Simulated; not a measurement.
# Lu2Si4C4, a composed functional: a self-consistent calculation at fixed positions

Program: an electronic-structure code (development build), plane waves with its own PAW datasets. The cell is a known structure type with other elements put in, then strained and with its atoms displaced. It was generated, and needn't be a real material.

## Input

Lengths are in Å, energies in eV and positions fractional. Keys for the starting density, mixing and convergence are left out.

```yaml
crystal:
  lattice:
    - [5.826549, 0.151439, 0.09603]
    - [0.151439, 5.841526, -0.015865]
    - [0.062208, -0.010278, 3.84049]
  atoms:
    - { symbol: Lu, position: [0.989159, 0.006895, 0.983349] }
    - { symbol: Lu, position: [0.479753, 0.475985, 0.979063] }
    - { symbol: Si, position: [0.359136, 0.831169, 0.544472] }
    - { symbol: Si, position: [0.118762, 0.36452, 0.449187] }
    - { symbol: Si, position: [0.609941, 0.1318, 0.54769] }
    - { symbol: Si, position: [0.877611, 0.640592, 0.485732] }
    - { symbol: C, position: [0.17308, 0.697674, 0.46065] }
    - { symbol: C, position: [0.331746, 0.183937, 0.535573] }
    - { symbol: C, position: [0.838089, 0.285265, 0.46458] }
    - { symbol: C, position: [0.675548, 0.833987, 0.559122] }
kpoints:
  mp_grid: { grid: [2, 2, 3], shift: [0, 0, 0] }
magnetization:
  spin_polarized: false
scf:
  occupations: { method: fermi_dirac }
hamiltonian:
  pseudopotentials: { kind: paw }
  xc:
    exchange: pbe
    correlation: pbe
    exx: { coeff: 0.351, omega: 0.276 }
basis:
  ecutwfc: 420
```

## Result

The hybrid ran on the mesh above. Its free energy and density were then corrected to a 3×3×5 mesh, by adding the change that a PBE run showed between the two meshes.

- Free energy: -33003.0272 eV per cell, -3300.3027 eV per atom (its zero depends on the PAW datasets)
- Valence electrons: 82
- k-points at the start of the run: 8
- Spin: not polarised

Electrons near each atom are the smooth valence density's integral over a sphere (radii in Å: Lu 1.40, Si 1.40, C 1.06). The spheres may overlap, only waves up to 11 Å⁻¹ are summed, and the values aren't ionic charges.

| Atom | Electrons |
|---|---|
| Lu 1 | 22.87 |
| Lu 2 | 22.93 |
| Si 3 | 5.36 |
| Si 4 | 5.22 |
| Si 5 | 5.55 |
| Si 6 | 4.99 |
| C 7 | 4.54 |
| C 8 | 4.39 |
| C 9 | 4.24 |
| C 10 | 4.38 |

Long-wave Fourier components of the smooth valence density, as its integral over the cell times exp(-iG·r), in electrons:

| h k l | d, Å | Re | Im |
|---|---|---|---|
| 0 1 0 | 5.835 | 1.17 | -4.15 |
| 1 0 0 | 5.818 | 0.42 | -1.71 |
| 1 1 0 | 4.232 | 34.0 | 6.86 |
| 1 -1 0 | 4.017 | 33.2 | 2.49 |
| 0 0 1 | 3.839 | 20.4 | 5.28 |
| 1 0 1 | 3.254 | -0.49 | -3.61 |
| 0 1 -1 | 3.217 | -0.44 | -4.79 |
| 0 1 1 | 3.197 | -0.63 | -1.96 |
| 1 0 -1 | 3.157 | 0.34 | 1.95 |
| 0 2 0 | 2.918 | 24.8 | 3.30 |
| 2 0 0 | 2.909 | 27.9 | 6.85 |
| 1 1 1 | 2.871 | 34.4 | 6.73 |
| 1 1 -1 | 2.817 | 35.4 | 2.09 |
| 1 -1 1 | 2.814 | 35.8 | 6.15 |

This state isn't known to be the ground state.
